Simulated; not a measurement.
# NiN2Ru2, HSE06: a self-consistent calculation at fixed positions

Program: an electronic-structure code (development build), plane waves with its own PAW datasets. The cell is a known structure type with other elements put in, at an estimated volume. It was generated, and needn't be a real material.

## Input

Lengths are in Å, energies in eV and positions fractional. Keys for the starting density, mixing and convergence are left out.

```yaml
crystal:
  lattice:
    - [3.391575, 3.43750707, 0.0]
    - [3.391575, -3.43750707, 0.0]
    - [0.0, 0.0, -3.2839845]
  atoms:
    - { symbol: Ni, position: [0.0, 0.0, 0.0], spin: 2.0 }
    - { symbol: "N", position: [0.25, 0.75, 0.0] }
    - { symbol: "N", position: [0.75, 0.25, 0.0] }
    - { symbol: Ru, position: [0.226, 0.226, 0.5], spin: 2.0 }
    - { symbol: Ru, position: [0.774, 0.774, 0.5], spin: 2.0 }
kpoints:
  mp_grid: { grid: [4, 4, 6], shift: [0, 0, 0] }
magnetization:
  spin_polarized: true
scf:
  occupations: { method: fermi_dirac, width: 0.0316 }
hamiltonian:
  pseudopotentials: { kind: paw }
  xc: hse06
basis:
  ecutwfc: 420
```

## Result

- Free energy: -18354.2946 eV per cell, -3670.8589 eV per atom (its zero depends on the PAW datasets)
- Energy extrapolated to zero smearing: -18354.2922 eV per cell
- Valence electrons: 60
- k-points at the start of the run: 28
- Spin: collinear
- Total spin moment of the cell: about 9.8 μB

Electrons near each atom are the smooth valence density's integral over a sphere (radii in Å: Ni 1.38, N 1.02, Ru 1.40). The spheres may overlap, only waves up to 11 Å⁻¹ are summed, and the values aren't ionic charges. The spin moments are the program's own, from other spheres that don't overlap.

| Atom | Electrons | Spin moment, μB |
|---|---|---|
| Ni 1 | 19.81 | 1.25 |
| N 2 | 4.62 | 0.84 |
| N 3 | 4.62 | 0.84 |
| Ru 4 | 14.71 | 2.54 |
| Ru 5 | 14.71 | 2.54 |

Long-wave Fourier components of the smooth valence density, as its integral over the cell times exp(-iG·r), in electrons:

| h k l | d, Å | Re | Im |
|---|---|---|---|
| 0 1 0 | 4.829 | 19.8 | 0.00 |
| 1 0 0 | 4.829 | 19.8 | 0.00 |
| 1 -1 0 | 3.438 | 28.2 | 0.00 |
| 1 1 0 | 3.392 | 1.57 | 0.00 |
| 0 0 1 | 3.284 | 0.74 | 0.00 |
| 0 1 1 | 2.716 | 10.1 | 0.00 |
| 0 1 -1 | 2.716 | 10.1 | 0.00 |
| 1 0 1 | 2.716 | 10.1 | 0.00 |
| 1 0 -1 | 2.716 | 10.1 | 0.00 |
| 0 2 0 | 2.414 | -7.82 | 0.00 |
| 2 0 0 | 2.414 | -7.82 | 0.00 |
| 1 -1 1 | 2.374 | -8.21 | 0.00 |
| 1 -1 -1 | 2.374 | -8.21 | 0.00 |
| 1 1 1 | 2.359 | 31.1 | 0.00 |

This state isn't known to be the ground state.
